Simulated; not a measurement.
# Mg2F4, r2SCAN: a self-consistent calculation at fixed positions

Program: an electronic-structure code (development build), plane waves with its own PAW datasets. The cell is strained, with displaced atoms. It was generated, and needn't be a real material.

## Input

Lengths are in Å, energies in eV and positions fractional. Keys for the starting density, mixing and convergence are left out.

```yaml
crystal:
  lattice:
    - [4.575295, 0.015135, 0.016789]
    - [0.015135, 4.588205, 0.006037]
    - [0.011079, 0.003984, 3.048019]
  atoms:
    - { symbol: Mg, position: [0.970151, 0.95431, 0.943357] }
    - { symbol: Mg, position: [0.429701, 0.530559, 0.594343] }
    - { symbol: F, position: [0.331639, 0.250397, 0.987433] }
    - { symbol: F, position: [0.152077, 0.796252, 0.563567] }
    - { symbol: F, position: [0.649633, 0.662572, 0.036049] }
    - { symbol: F, position: [0.803303, 0.223553, 0.492747] }
kpoints:
  mp_grid: { grid: [4, 4, 6], shift: [0.5, 0.0, 0.0] }
magnetization:
  spin_polarized: false
scf:
  occupations: { method: fermi_dirac }
  lower_state_search: "off"
hamiltonian:
  pseudopotentials: { kind: paw }
  xc: r2scan
basis:
  ecutwfc: 500
```

## Result

- Free energy: -7100.8752 eV per cell, -1183.4792 eV per atom (its zero depends on the PAW datasets)
- Energy extrapolated to zero smearing: -7100.8752 eV per cell
- Valence electrons: 48
- k-points at the start of the run: 48
- Spin: not polarised

Electrons near each atom are the smooth valence density's integral over a sphere (radii in Å: Mg 1.40, F 0.96). The spheres may overlap, only waves up to 11 Å⁻¹ are summed, and the values aren't ionic charges.

| Atom | Electrons |
|---|---|
| Mg 1 | 10.68 |
| Mg 2 | 10.68 |
| F 3 | 6.81 |
| F 4 | 6.94 |
| F 5 | 6.84 |
| F 6 | 6.77 |

Long-wave Fourier components of the smooth valence density, as its integral over the cell times exp(-iG·r), in electrons:

| h k l | d, Å | Re | Im |
|---|---|---|---|
| 0 1 0 | 4.588 | -0.65 | 2.59 |
| 1 0 0 | 4.575 | -0.51 | -1.51 |
| 1 1 0 | 3.250 | 17.5 | 3.50 |
| 1 -1 0 | 3.229 | 15.3 | -0.50 |
| 0 0 1 | 3.048 | 1.05 | 7.66 |
| 1 0 1 | 2.545 | 5.56 | 2.62 |
| 0 1 1 | 2.542 | 4.41 | 0.05 |
| 0 1 -1 | 2.536 | 8.64 | 0.67 |
| 1 0 -1 | 2.528 | -2.93 | 1.68 |
| 0 2 0 | 2.294 | -3.88 | -2.00 |
| 2 0 0 | 2.288 | 0.91 | 5.19 |
| 1 1 1 | 2.231 | -17.4 | 5.79 |
| 1 -1 1 | 2.220 | 16.4 | -0.95 |
| 1 1 -1 | 2.216 | -10.2 | -7.89 |

This state isn't known to be the ground state.
